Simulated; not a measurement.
# Pt6Rb2, HSE06: a self-consistent calculation at fixed positions

Program: an electronic-structure code (development build), plane waves with its own PAW datasets. The cell is a known structure type with other elements put in, then strained and with its atoms displaced. It was generated, and needn't be a real material.

## Input

Lengths are in Å, energies in eV and positions fractional. Keys for the starting density, mixing and convergence are left out.

```yaml
crystal:
  lattice:
    - [0.001544, -0.00605, 6.937303]
    - [5.717261, -4.0177, 3.473416]
    - [5.711125, 4.011168, -3.470878]
  atoms:
    - { symbol: Pt, position: [0.02167, 0.455785, 0.538325] }
    - { symbol: Pt, position: [0.475356, 0.009885, 0.45563] }
    - { symbol: Pt, position: [0.921265, 0.074523, 0.462518] }
    - { symbol: Pt, position: [0.580927, 0.531772, 0.007584] }
    - { symbol: Pt, position: [0.034784, 0.538744, 0.011624] }
    - { symbol: Rb, position: [0.455379, 0.992944, 0.952833] }
    - { symbol: Rb, position: [0.011376, 0.003655, 0.040514] }
    - { symbol: Pt, position: [0.459213, 0.475025, 0.49175] }
kpoints:
  mp_grid: { grid: [2, 2, 2], shift: [0, 0, 0] }
magnetization:
  spin_polarized: false
scf:
  occupations: { method: cold, width: 0.0527 }
hamiltonian:
  pseudopotentials: { kind: paw }
  xc: hse06
basis:
  ecutwfc: 420
```

## Result

The hybrid ran on the mesh above. Its free energy and density were then corrected to a 4×3×3 mesh, by adding the change that a PBE run showed between the two meshes.

- Free energy: -81673.6421 eV per cell, -10209.2053 eV per atom (its zero depends on the PAW datasets)
- Valence electrons: 126
- k-points at the start of the run: 8
- Spin: not polarised

Electrons near each atom are the smooth valence density's integral over a sphere (radii in Å: Pt 1.40, Rb 1.40). The spheres may overlap, only waves up to 11 Å⁻¹ are summed, and the values aren't ionic charges.

| Atom | Electrons |
|---|---|
| Pt 1 | 16.48 |
| Pt 2 | 16.55 |
| Pt 3 | 16.53 |
| Pt 4 | 16.55 |
| Pt 5 | 16.53 |
| Rb 6 | 7.45 |
| Rb 7 | 7.45 |
| Pt 8 | 16.47 |

Long-wave Fourier components of the smooth valence density, as its integral over the cell times exp(-iG·r), in electrons:

| h k l | d, Å | Re | Im |
|---|---|---|---|
| 0 1 0 | 6.570 | -17.9 | -8.02 |
| 0 0 1 | 6.563 | -16.8 | -6.90 |
| 1 1 0 | 5.931 | -2.96 | -3.10 |
| 1 0 -1 | 5.929 | 1.55 | 1.70 |
| 0 1 1 | 5.714 | -16.5 | 13.2 |
| 1 1 -1 | 5.252 | -2.18 | -2.08 |
| 1 0 0 | 5.243 | 0.51 | 0.75 |
| 0 1 -1 | 4.011 | -13.8 | 25.5 |
| 1 2 0 | 3.869 | 1.93 | -8.55 |
| 1 0 -2 | 3.865 | 1.24 | 16.3 |
| 1 -1 -1 | 3.864 | 2.70 | -15.8 |
| 1 1 1 | 3.862 | -0.22 | -13.2 |
| 2 1 -1 | 3.469 | -7.40 | 27.3 |
| 0 2 1 | 3.443 | -14.1 | -13.5 |

This state isn't known to be the ground state.
